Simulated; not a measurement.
# Ni4Pr2, PBE: a self-consistent calculation at fixed positions

Program: an electronic-structure code (development build), plane waves with its own PAW datasets. The cell matches entry 1539230 of the Crystallography Open Database, at 1.014 times its volume per atom.

## Input

Lengths are in Å, energies in eV and positions fractional. Keys for the starting density, mixing and convergence are left out.

```yaml
crystal:
  lattice:
    - [0.0, 3.6190861, 3.6190861]
    - [3.6190861, 0.0, 3.6190861]
    - [3.6190861, 3.6190861, 0.0]
  atoms:
    - { symbol: Ni, position: [0.625, 0.625, 0.625] }
    - { symbol: Ni, position: [0.125, 0.625, 0.625] }
    - { symbol: Ni, position: [0.625, 0.625, 0.125] }
    - { symbol: Ni, position: [0.625, 0.125, 0.625] }
    - { symbol: Pr, position: [0.0, 0.0, 0.0] }
    - { symbol: Pr, position: [0.25, 0.25, 0.25] }
kpoints:
  mp_grid: { grid: [4, 4, 4], shift: [0.0, 0.0, 0.0] }
magnetization:
  spin_polarized: true
scf:
  occupations: { method: fermi_dirac }
hamiltonian:
  pseudopotentials: { kind: paw }
  xc: pbe
basis:
  ecutwfc: 420
```

## Result

- Free energy: -37230.3711 eV per cell, -6205.0619 eV per atom (its zero depends on the PAW datasets)
- Energy extrapolated to zero smearing: -37230.1390 eV per cell
- Valence electrons: 98
- k-points at the start of the run: 8
- Spin: collinear
- Total spin moment of the cell: about 4.2 μB

Electrons near each atom are the smooth valence density's integral over a sphere (radii in Å: Ni 1.38, Pr 1.40). The spheres may overlap, only waves up to 11 Å⁻¹ are summed, and the values aren't ionic charges. The spin moments are the program's own, from other spheres that don't overlap.

| Atom | Electrons | Spin moment, μB |
|---|---|---|
| Ni 1 | 17.77 | -0.09 |
| Ni 2 | 17.77 | -0.09 |
| Ni 3 | 17.77 | -0.09 |
| Ni 4 | 17.77 | -0.09 |
| Pr 5 | 10.71 | 2.04 |
| Pr 6 | 10.71 | 2.04 |

Long-wave Fourier components of the smooth valence density, as its integral over the cell times exp(-iG·r), in electrons:

| h k l | d, Å | Re | Im |
|---|---|---|---|
| 0 0 1 | 4.179 | -13.7 | 13.7 |
| 0 1 0 | 4.179 | -13.7 | 13.7 |
| 1 0 0 | 4.179 | -13.7 | 13.7 |
| 1 1 1 | 4.179 | -13.7 | -13.7 |
| 0 1 -1 | 2.559 | 8.60 | 0.00 |
| 1 0 -1 | 2.559 | 8.60 | 0.00 |
| 1 1 2 | 2.559 | 8.60 | 0.00 |
| 1 2 1 | 2.559 | 8.60 | 0.00 |
| 1 -1 0 | 2.559 | 8.60 | 0.00 |
| 2 1 1 | 2.559 | 8.60 | 0.00 |
| 0 1 2 | 2.182 | 18.9 | 18.9 |
| 0 2 1 | 2.182 | 18.9 | 18.9 |
| 1 0 2 | 2.182 | 18.9 | 18.9 |
| 1 1 -1 | 2.182 | 18.9 | -18.9 |

This state isn't known to be the ground state. An open f shell has many self-consistent states, and a run often ends in a higher one.
